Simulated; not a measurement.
# TaHfF6, PBE: a self-consistent calculation at fixed positions

Program: an electronic-structure code (development build), plane waves with its own PAW datasets. The cell is a known structure type with other elements put in, then strained and with its atoms displaced. It was generated, and needn't be a real material.

## Input

Lengths are in Å, energies in eV and positions fractional. Keys for the starting density, mixing and convergence are left out.

```yaml
crystal:
  lattice:
    - [5.552898, 0.029573, 0.0017]
    - [-2.750838, 4.737057, 0.019679]
    - [-0.015559, -3.146764, 4.787376]
  atoms:
    - { symbol: Ta, position: [0.515256, 0.032921, 0.518592] }
    - { symbol: Hf, position: [0.975346, 0.975483, 0.978717] }
    - { symbol: F, position: [0.34519, 0.497404, 0.242712] }
    - { symbol: F, position: [0.757456, 0.0995, 0.223612] }
    - { symbol: F, position: [0.14798, 0.917063, 0.239351] }
    - { symbol: F, position: [0.680133, 0.530624, 0.756882] }
    - { symbol: F, position: [0.255636, 0.898483, 0.749029] }
    - { symbol: F, position: [0.862175, 0.093898, 0.771997] }
kpoints:
  mp_grid: { grid: [4, 5, 4], shift: [0.5, 0.0, 0.5] }
magnetization:
  spin_polarized: false
scf:
  occupations: { method: methfessel_paxton, width: 0.0138 }
  lower_state_search: "off"
hamiltonian:
  pseudopotentials: { kind: paw }
  xc: pbe
basis:
  ecutwfc: 420
```

## Result

- Free energy: -30507.5463 eV per cell, -3813.4433 eV per atom (its zero depends on the PAW datasets)
- Energy extrapolated to zero smearing: -30507.5462 eV per cell
- Valence electrons: 81
- k-points at the start of the run: 40
- Spin: not polarised

Electrons near each atom are the smooth valence density's integral over a sphere (radii in Å: Ta 1.40, Hf 1.40, F 0.96). The spheres may overlap, only waves up to 11 Å⁻¹ are summed, and the values aren't ionic charges.

| Atom | Electrons |
|---|---|
| Ta 1 | 11.27 |
| Hf 2 | 25.09 |
| F 3 | 6.72 |
| F 4 | 6.77 |
| F 5 | 6.76 |
| F 6 | 6.88 |
| F 7 | 6.75 |
| F 8 | 6.85 |

Long-wave Fourier components of the smooth valence density, as its integral over the cell times exp(-iG·r), in electrons:

| h k l | d, Å | Re | Im |
|---|---|---|---|
| 0 0 1 | 4.801 | 14.7 | 3.88 |
| 1 0 0 | 4.575 | 13.4 | 4.28 |
| 1 -1 0 | 4.535 | 13.4 | -0.54 |
| 0 1 -1 | 4.501 | 15.3 | 0.46 |
| 1 0 -1 | 3.995 | 37.1 | 1.34 |
| 0 1 0 | 3.982 | 36.3 | 2.10 |
| 1 -1 1 | 3.971 | 35.9 | 3.43 |
| 1 0 1 | 2.891 | 16.0 | 5.26 |
| 1 -1 -1 | 2.880 | 16.1 | 0.79 |
| 0 1 -2 | 2.858 | 16.3 | -1.84 |
| 2 -1 0 | 2.776 | 10.8 | 3.32 |
| 1 1 -1 | 2.764 | 9.62 | 4.18 |
| 1 -2 1 | 2.739 | 6.78 | 0.18 |
| 0 1 1 | 2.473 | 9.02 | 5.27 |

This state isn't known to be the ground state.
